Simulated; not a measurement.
# AgSn, LDA with spin-orbit coupling: a self-consistent calculation at fixed positions

Program: an electronic-structure code (development build), plane waves with its own PAW datasets. The cell is a known structure type with other elements put in, then strained and with its atoms displaced. It was generated, and needn't be a real material.

## Input

Lengths are in Å, energies in eV and positions fractional. Keys for the starting density, mixing and convergence are left out.

```yaml
crystal:
  lattice:
    - [0.017698, 2.93057, 2.904188]
    - [2.93175, 0.042675, 2.879212]
    - [2.966459, 2.940302, 0.007966]
  atoms:
    - { symbol: Ag, position: [0.958674, 0.936014, 0.090918] }
    - { symbol: Sn, position: [0.564209, 0.50315, 0.501607] }
kpoints:
  mp_grid: { grid: [5, 5, 5], shift: [0.0, 0.0, 0.0] }
magnetization:
  noncollinear: true
  spin_orbit: true
scf:
  occupations: { method: fermi_dirac }
hamiltonian:
  pseudopotentials: { kind: paw_fr }
  xc: lda
basis:
  ecutwfc: 420
```

## Result

- Free energy: -13341.0518 eV per cell, -6670.5259 eV per atom (its zero depends on the PAW datasets)
- Energy extrapolated to zero smearing: -13341.0239 eV per cell
- Valence electrons: 33
- k-points at the start of the run: 63
- Spin: spinor wavefunctions, with every site's spin moment under 0.01 μB

Electrons near each atom are the smooth valence density's integral over a sphere (radii in Å: Ag 1.40, Sn 1.40). The spheres may overlap, only waves up to 11 Å⁻¹ are summed, and the values aren't ionic charges.

| Atom | Electrons |
|---|---|
| Ag 1 | 18.18 |
| Sn 2 | 12.27 |

Long-wave Fourier components of the smooth valence density, as its integral over the cell times exp(-iG·r), in electrons:

| h k l | d, Å | Re | Im |
|---|---|---|---|
| 1 1 1 | 3.391 | 5.49 | 5.01 |
| 0 0 1 | 3.378 | 2.53 | -7.30 |
| 1 0 0 | 3.364 | 4.95 | 7.01 |
| 0 1 0 | 3.325 | 3.59 | 5.48 |
| 0 1 1 | 2.940 | 20.2 | -2.33 |
| 1 0 1 | 2.914 | 18.9 | -6.94 |
| 1 1 0 | 2.888 | 16.7 | 4.36 |
| 1 1 2 | 2.088 | 12.8 | -6.45 |
| 1 0 -1 | 2.066 | 10.9 | 4.34 |
| 2 1 1 | 2.063 | 11.8 | -1.03 |
| 1 2 1 | 2.054 | 12.4 | 1.73 |
| 1 -1 0 | 2.051 | 13.5 | -3.25 |
| 0 1 -1 | 2.039 | 10.1 | 7.02 |
| 0 1 2 | 1.778 | 0.72 | -4.56 |

This state isn't known to be the ground state.
